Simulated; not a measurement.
# Nd4Sn2Zn10, PBE: a self-consistent calculation at fixed positions

Program: an electronic-structure code (development build), plane waves with its own PAW datasets. The cell is a known structure type with other elements put in, then strained and with its atoms displaced. It was generated, and needn't be a real material.

## Input

Lengths are in Å, energies in eV and positions fractional. Keys for the starting density, mixing and convergence are left out.

```yaml
crystal:
  lattice:
    - [4.444053, -0.040681, 0.058191]
    - [2.297306, -8.400382, -0.153238]
    - [-0.117988, -0.199785, -9.165128]
  atoms:
    - { symbol: Nd, position: [0.831005, 0.4255, 0.757434] }
    - { symbol: Nd, position: [0.215317, 0.575105, 0.236884] }
    - { symbol: Nd, position: [0.991613, 0.000176, 0.009232] }
    - { symbol: Nd, position: [0.005228, 0.004425, 0.497686] }
    - { symbol: Sn, position: [0.440852, 0.10472, 0.748485] }
    - { symbol: Sn, position: [0.52491, 0.882954, 0.269401] }
    - { symbol: Zn, position: [0.182463, 0.623475, 0.913613] }
    - { symbol: Zn, position: [0.841121, 0.36978, 0.392367] }
    - { symbol: Zn, position: [0.809116, 0.382279, 0.111224] }
    - { symbol: Zn, position: [0.176161, 0.639603, 0.608151] }
    - { symbol: Zn, position: [0.341743, 0.298988, 0.977195] }
    - { symbol: Zn, position: [0.659985, 0.698782, 0.487809] }
    - { symbol: Zn, position: [0.65374, 0.668165, 0.008912] }
    - { symbol: Zn, position: [0.374257, 0.30856, 0.500738] }
    - { symbol: Zn, position: [0.585545, 0.780897, 0.747431] }
    - { symbol: Zn, position: [0.372681, 0.206682, 0.262065] }
kpoints:
  mp_grid: { grid: [4, 2, 2], shift: [0.0, 0.0, 0.0] }
magnetization:
  spin_polarized: false
scf:
  occupations: { method: fermi_dirac }
  lower_state_search: "off"
hamiltonian:
  pseudopotentials: { kind: paw }
  xc: pbe
basis:
  ecutwfc: 420
```

## Result

- Free energy: -74561.9100 eV per cell, -4660.1194 eV per atom (its zero depends on the PAW datasets)
- Energy extrapolated to zero smearing: -74560.6217 eV per cell
- Valence electrons: 204
- k-points at the start of the run: 12
- Spin: not polarised

Electrons near each atom are the smooth valence density's integral over a sphere (radii in Å: Nd 1.40, Sn 1.40, Zn 1.40). The spheres may overlap, only waves up to 11 Å⁻¹ are summed, and the values aren't ionic charges.

| Atom | Electrons |
|---|---|
| Nd 1 | 11.52 |
| Nd 2 | 11.56 |
| Nd 3 | 11.45 |
| Nd 4 | 11.49 |
| Sn 5 | 12.35 |
| Sn 6 | 12.42 |
| Zn 7 | 11.38 |
| Zn 8 | 11.38 |
| Zn 9 | 11.38 |
| Zn 10 | 11.30 |
| Zn 11 | 11.34 |
| Zn 12 | 11.45 |
| Zn 13 | 11.46 |
| Zn 14 | 11.40 |
| Zn 15 | 11.27 |
| Zn 16 | 11.30 |

Long-wave Fourier components of the smooth valence density, as its integral over the cell times exp(-iG·r), in electrons:

| h k l | d, Å | Re | Im |
|---|---|---|---|
| 0 0 1 | 9.156 | -0.52 | -2.02 |
| 0 1 0 | 8.373 | -20.6 | 0.64 |
| 0 1 1 | 6.319 | -17.1 | 0.35 |
| 0 1 -1 | 6.048 | 5.82 | -0.66 |
| 0 0 2 | 4.578 | 9.29 | 4.23 |
| 1 1 0 | 4.314 | -21.3 | -6.20 |
| 1 0 0 | 4.274 | -16.3 | -4.15 |
| 0 2 0 | 4.186 | -14.5 | -3.61 |
| 0 1 2 | 4.093 | -2.84 | 2.31 |
| 0 1 -2 | 3.945 | -12.8 | -0.87 |
| 1 0 -1 | 3.928 | 1.75 | -0.75 |
| 1 1 -1 | 3.925 | 5.91 | 2.55 |
| 1 1 1 | 3.881 | -1.12 | -1.84 |
| 0 2 1 | 3.872 | 24.3 | -6.23 |

This state isn't known to be the ground state.
